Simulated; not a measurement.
# PdBiAgO2, a composed functional +U: a self-consistent calculation at fixed positions

Program: an electronic-structure code (development build), plane waves with its own PAW datasets. The cell is a crystal's, with a point defect. It was generated, and needn't be a real material.

## Input

Lengths are in Å, energies in eV and positions fractional. Keys for the starting density, mixing and convergence are left out.

```yaml
crystal:
  lattice:
    - [3.09818, 0.006668, 0.013191]
    - [-1.543315, 2.676469, -0.031168]
    - [-1.510971, 0.812078, 8.139879]
  atoms:
    - { symbol: Pd, position: [0.949663, 0.947818, 0.98394] }
    - { symbol: Bi, position: [0.223879, 0.838477, 0.614687] }
    - { symbol: Ag, position: [0.842311, 0.193365, 0.394155] }
    - { symbol: O, position: [0.445822, 0.644231, 0.118754] }
    - { symbol: O, position: [0.60322, 0.353072, 0.840133] }
kpoints:
  mp_grid: { grid: [7, 7, 3], shift: [0.0, 0.5, 0.0] }
magnetization:
  spin_polarized: false
scf:
  occupations: { method: fermi_dirac }
  lower_state_search: "off"
hamiltonian:
  pseudopotentials: { kind: paw }
  xc: { exchange: r2scan, correlation: pbe }
  hubbard:
    projectors: all-electron-ortho-atomic
    sites: [{ species: Pd, l: d, u_eff: 2.34 }]
basis:
  ecutwfc: 500
```

## Result

- Free energy: -28127.2352 eV per cell, -5625.4470 eV per atom (its zero depends on the PAW datasets)
- Energy extrapolated to zero smearing: -28127.1908 eV per cell
- Valence electrons: 64
- k-points at the start of the run: 74
- Spin: not polarised

Electrons near each atom are the smooth valence density's integral over a sphere (radii in Å: Pd 1.40, Bi 1.40, Ag 1.40, O 0.95). The spheres may overlap, only waves up to 11 Å⁻¹ are summed, and the values aren't ionic charges.

| Atom | Electrons |
|---|---|
| Pd 1 | 17.66 |
| Bi 2 | 13.21 |
| Ag 3 | 18.39 |
| O 4 | 5.65 |
| O 5 | 5.66 |

Eigenvalues of the Hubbard occupation matrices (for one spin):

- Pd 1 4d: 0.54 0.76 0.98 0.98 0.99

Long-wave Fourier components of the smooth valence density, as its integral over the cell times exp(-iG·r), in electrons:

| h k l | d, Å | Re | Im |
|---|---|---|---|
| 0 0 1 | 8.153 | -0.10 | 0.54 |
| 0 0 2 | 4.077 | 16.8 | 6.69 |
| 0 0 3 | 2.718 | 12.0 | -4.42 |
| 1 0 0 | 2.671 | 10.3 | 7.18 |
| 0 1 0 | 2.669 | 12.6 | -1.61 |
| 1 -1 -1 | 2.656 | 5.82 | -4.31 |
| 1 0 -1 | 2.626 | -7.37 | 3.22 |
| 1 -1 0 | 2.624 | -0.16 | 4.39 |
| 0 1 1 | 2.607 | -4.94 | 8.43 |
| 0 1 -1 | 2.471 | 6.10 | 7.22 |
| 1 0 1 | 2.459 | 5.83 | -1.29 |
| 1 -1 -2 | 2.437 | 12.6 | 4.13 |
| 1 -1 1 | 2.365 | 31.1 | -2.24 |
| 1 0 -2 | 2.357 | 28.9 | -3.94 |

This state isn't known to be the ground state.
